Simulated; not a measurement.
# Ni2Ag2Se2, a composed functional: a self-consistent calculation at fixed positions

Program: an electronic-structure code (development build), plane waves with its own PAW datasets. The cell is a known structure type with other elements put in, at an estimated volume. It was generated, and needn't be a real material.

## Input

Lengths are in Å, energies in eV and positions fractional. Keys for the starting density, mixing and convergence are left out.

```yaml
crystal:
  lattice:
    - [4.096328, 0.0, 0.0]
    - [0.0, 4.061402, 0.0]
    - [0.0, 0.0, 6.29667]
  atoms:
    - { symbol: Ni, position: [0.25, 0.75, 0.105] }
    - { symbol: Ni, position: [0.75, 0.25, 0.895] }
    - { symbol: Ag, position: [0.25, 0.25, 0.449] }
    - { symbol: Ag, position: [0.75, 0.75, 0.551] }
    - { symbol: Se, position: [0.25, 0.25, 0.873] }
    - { symbol: Se, position: [0.75, 0.75, 0.127] }
kpoints:
  mp_grid: { grid: [3, 3, 2], shift: [0, 0, 0] }
magnetization:
  spin_polarized: false
scf:
  occupations: { method: fermi_dirac }
hamiltonian:
  pseudopotentials: { kind: paw }
  xc:
    exchange: hjs_pbesol
    correlation: pbesol
    exx: { coeff: 0.241, omega: 0.218 }
basis:
  ecutwfc: 420
```

## Result

The hybrid ran on the mesh above. Its free energy and density were then corrected to a 5×5×3 mesh, by adding the change that a PBEsol run showed between the two meshes.

- Free energy: -37585.6193 eV per cell, -6264.2699 eV per atom (its zero depends on the PAW datasets)
- Valence electrons: 106
- k-points at the start of the run: 8
- Spin: not polarised

Electrons near each atom are the smooth valence density's integral over a sphere (radii in Å: Ni 1.38, Ag 1.40, Se 1.40). The spheres may overlap, only waves up to 11 Å⁻¹ are summed, and the values aren't ionic charges.

| Atom | Electrons |
|---|---|
| Ni 1 | 18.40 |
| Ni 2 | 18.40 |
| Ag 3 | 17.94 |
| Ag 4 | 17.94 |
| Se 5 | 15.61 |
| Se 6 | 15.61 |

Long-wave Fourier components of the smooth valence density, as its integral over the cell times exp(-iG·r), in electrons:

| h k l | d, Å | Re | Im |
|---|---|---|---|
| 0 0 1 | 6.297 | 14.1 | 0.00 |
| 1 0 1 | 3.434 | -9.66 | 0.00 |
| 1 0 -1 | 3.434 | 9.66 | 0.00 |
| 0 1 1 | 3.413 | 25.8 | 0.00 |
| 0 1 -1 | 3.413 | -25.8 | 0.00 |
| 0 0 2 | 3.148 | 27.3 | 0.00 |
| 1 1 0 | 2.884 | -18.8 | 0.00 |
| 1 -1 0 | 2.884 | 18.8 | 0.00 |
| 1 1 1 | 2.622 | 27.9 | 0.00 |
| 1 1 -1 | 2.622 | 27.9 | 0.00 |
| 1 -1 1 | 2.622 | -27.9 | 0.00 |
| 1 -1 -1 | 2.622 | -27.9 | 0.00 |
| 1 0 2 | 2.496 | 7.97 | 0.00 |
| 1 0 -2 | 2.496 | -7.97 | 0.00 |

This state isn't known to be the ground state.
